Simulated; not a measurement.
# MnIn6Gd2, PBEsol: a self-consistent calculation at fixed positions

Program: an electronic-structure code (development build), plane waves with its own PAW datasets. The cell is a known structure type with other elements put in, then strained and with its atoms displaced. It was generated, and needn't be a real material.

## Input

Lengths are in Å, energies in eV and positions fractional. Keys for the starting density, mixing and convergence are left out.

```yaml
crystal:
  lattice:
    - [-0.136102, 4.791714, 4.498698]
    - [4.401272, -0.07599, 4.438586]
    - [4.5911, 4.92143, -0.265818]
  atoms:
    - { symbol: Mn, position: [0.515043, 0.49104, 0.514243] }
    - { symbol: In, position: [0.809032, 0.17741, 0.211743] }
    - { symbol: In, position: [0.178442, 0.800866, 0.206393] }
    - { symbol: In, position: [0.252786, 0.808529, 0.753726] }
    - { symbol: In, position: [0.759627, 0.244123, 0.780708] }
    - { symbol: In, position: [0.182583, 0.268255, 0.780843] }
    - { symbol: In, position: [0.78795, 0.772956, 0.214182] }
    - { symbol: Gd, position: [0.277137, 0.262197, 0.245405] }
    - { symbol: Gd, position: [0.739964, 0.774621, 0.787091] }
kpoints:
  mp_grid: { grid: [4, 4, 3], shift: [0.5, 0.0, 0.0] }
magnetization:
  spin_polarized: false
scf:
  occupations: { method: gaussian, width: 0.0688 }
  lower_state_search: "off"
hamiltonian:
  pseudopotentials: { kind: paw }
  xc: pbesol
basis:
  ecutwfc: 420
```

## Result

- Free energy: -55461.7591 eV per cell, -6162.4177 eV per atom (its zero depends on the PAW datasets)
- Energy extrapolated to zero smearing: -55461.5858 eV per cell
- Valence electrons: 129
- k-points at the start of the run: 24
- Spin: not polarised

Electrons near each atom are the smooth valence density's integral over a sphere (radii in Å: Mn 1.40, In 1.40, Gd 1.40). The spheres may overlap, only waves up to 11 Å⁻¹ are summed, and the values aren't ionic charges.

| Atom | Electrons |
|---|---|
| Mn 1 | 14.45 |
| In 2 | 11.81 |
| In 3 | 11.78 |
| In 4 | 11.66 |
| In 5 | 11.69 |
| In 6 | 11.69 |
| In 7 | 11.77 |
| Gd 8 | 15.85 |
| Gd 9 | 15.87 |

Long-wave Fourier components of the smooth valence density, as its integral over the cell times exp(-iG·r), in electrons:

| h k l | d, Å | Re | Im |
|---|---|---|---|
| 0 0 1 | 5.633 | 2.93 | 1.38 |
| 1 0 0 | 5.437 | -0.76 | 2.42 |
| 0 1 0 | 5.322 | 0.47 | -1.07 |
| 1 1 1 | 5.213 | 2.32 | 2.33 |
| 1 0 1 | 4.891 | 7.81 | -1.73 |
| 1 1 0 | 4.590 | 5.95 | 3.03 |
| 0 1 1 | 4.556 | 8.61 | -1.34 |
| 0 1 -1 | 3.421 | 19.0 | 5.47 |
| 1 0 -1 | 3.354 | 20.5 | 7.21 |
| 1 1 2 | 3.349 | 19.8 | -13.7 |
| 1 -1 0 | 3.318 | 21.2 | 1.49 |
| 2 1 1 | 3.278 | 19.8 | -18.4 |
| 1 2 1 | 3.125 | 19.6 | -7.38 |
| 1 0 2 | 2.977 | -19.9 | 1.12 |

This state isn't known to be the ground state.
